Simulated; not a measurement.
# N4Hg2Rb6, PBE with spin-orbit coupling: a self-consistent calculation at fixed positions

Program: an electronic-structure code (development build), plane waves with its own PAW datasets. The cell is a known structure type with other elements put in, then strained and with its atoms displaced. It was generated, and needn't be a real material.

## Input

Lengths are in Å, energies in eV and positions fractional. Keys for the starting density, mixing and convergence are left out.

```yaml
crystal:
  lattice:
    - [4.820485, 4.553183, 0.029429]
    - [4.869495, -4.603901, 0.033349]
    - [3.38317, -0.014273, -8.755768]
  atoms:
    - { symbol: "N", position: [0.105114, 0.679336, 0.6279] }
    - { symbol: "N", position: [0.383444, 0.915177, 0.873768] }
    - { symbol: "N", position: [0.906298, 0.349889, 0.340976] }
    - { symbol: "N", position: [0.651987, 0.084498, 0.129755] }
    - { symbol: Hg, position: [0.23717, 0.809301, 0.75303] }
    - { symbol: Hg, position: [0.774347, 0.207016, 0.260616] }
    - { symbol: Rb, position: [0.166357, 0.835243, 0.251802] }
    - { symbol: Rb, position: [0.840005, 0.158655, 0.753246] }
    - { symbol: Rb, position: [0.361204, 0.246703, 0.522745] }
    - { symbol: Rb, position: [0.736297, 0.639717, 0.990541] }
    - { symbol: Rb, position: [0.657821, 0.715319, 0.497111] }
    - { symbol: Rb, position: [0.236031, 0.344784, 0.015859] }
kpoints:
  mp_grid: { grid: [3, 3, 2], shift: [0.5, 0.5, 0.5] }
magnetization:
  noncollinear: true
  spin_orbit: true
scf:
  occupations: { method: methfessel_paxton, width: 0.1554 }
hamiltonian:
  pseudopotentials: { kind: paw_fr }
  xc: pbe
basis:
  ecutwfc: 420
```

## Result

- Free energy: -48843.0676 eV per cell, -4070.2556 eV per atom (its zero depends on the PAW datasets)
- Energy extrapolated to zero smearing: -48843.0571 eV per cell
- Valence electrons: 114
- k-points at the start of the run: 9
- Spin: spinor wavefunctions, with every site's spin moment under 0.01 μB

Electrons near each atom are the smooth valence density's integral over a sphere (radii in Å: N 1.02, Hg 1.40, Rb 1.40). The spheres may overlap, only waves up to 11 Å⁻¹ are summed, and the values aren't ionic charges.

| Atom | Electrons |
|---|---|
| N 1 | 4.52 |
| N 2 | 4.59 |
| N 3 | 4.87 |
| N 4 | 4.54 |
| Hg 5 | 19.04 |
| Hg 6 | 19.42 |
| Rb 7 | 7.45 |
| Rb 8 | 7.45 |
| Rb 9 | 7.47 |
| Rb 10 | 7.46 |
| Rb 11 | 7.46 |
| Rb 12 | 7.46 |

Long-wave Fourier components of the smooth valence density, as its integral over the cell times exp(-iG·r), in electrons:

| h k l | d, Å | Re | Im |
|---|---|---|---|
| 0 0 1 | 8.777 | -0.02 | 0.07 |
| 0 1 0 | 6.474 | 12.4 | -0.45 |
| 1 0 0 | 6.408 | 4.60 | 0.60 |
| 0 1 1 | 5.982 | -29.3 | 2.99 |
| 1 0 1 | 5.934 | 30.8 | -3.57 |
| 1 1 1 | 4.774 | 2.51 | -2.26 |
| 0 1 -1 | 4.676 | 31.2 | -2.64 |
| 1 0 -1 | 4.649 | -31.7 | 1.91 |
| 1 -1 0 | 4.578 | -31.3 | -1.25 |
| 1 1 0 | 4.530 | 23.5 | -4.46 |
| 0 0 2 | 4.389 | -21.9 | 0.76 |
| 0 1 2 | 4.152 | -21.8 | 2.08 |
| 1 0 2 | 4.138 | -20.7 | 0.43 |
| 1 -1 1 | 4.061 | 7.69 | 4.11 |

A later search on this cell and these settings reached a state 21 meV per atom lower, so the state above isn't the ground state.
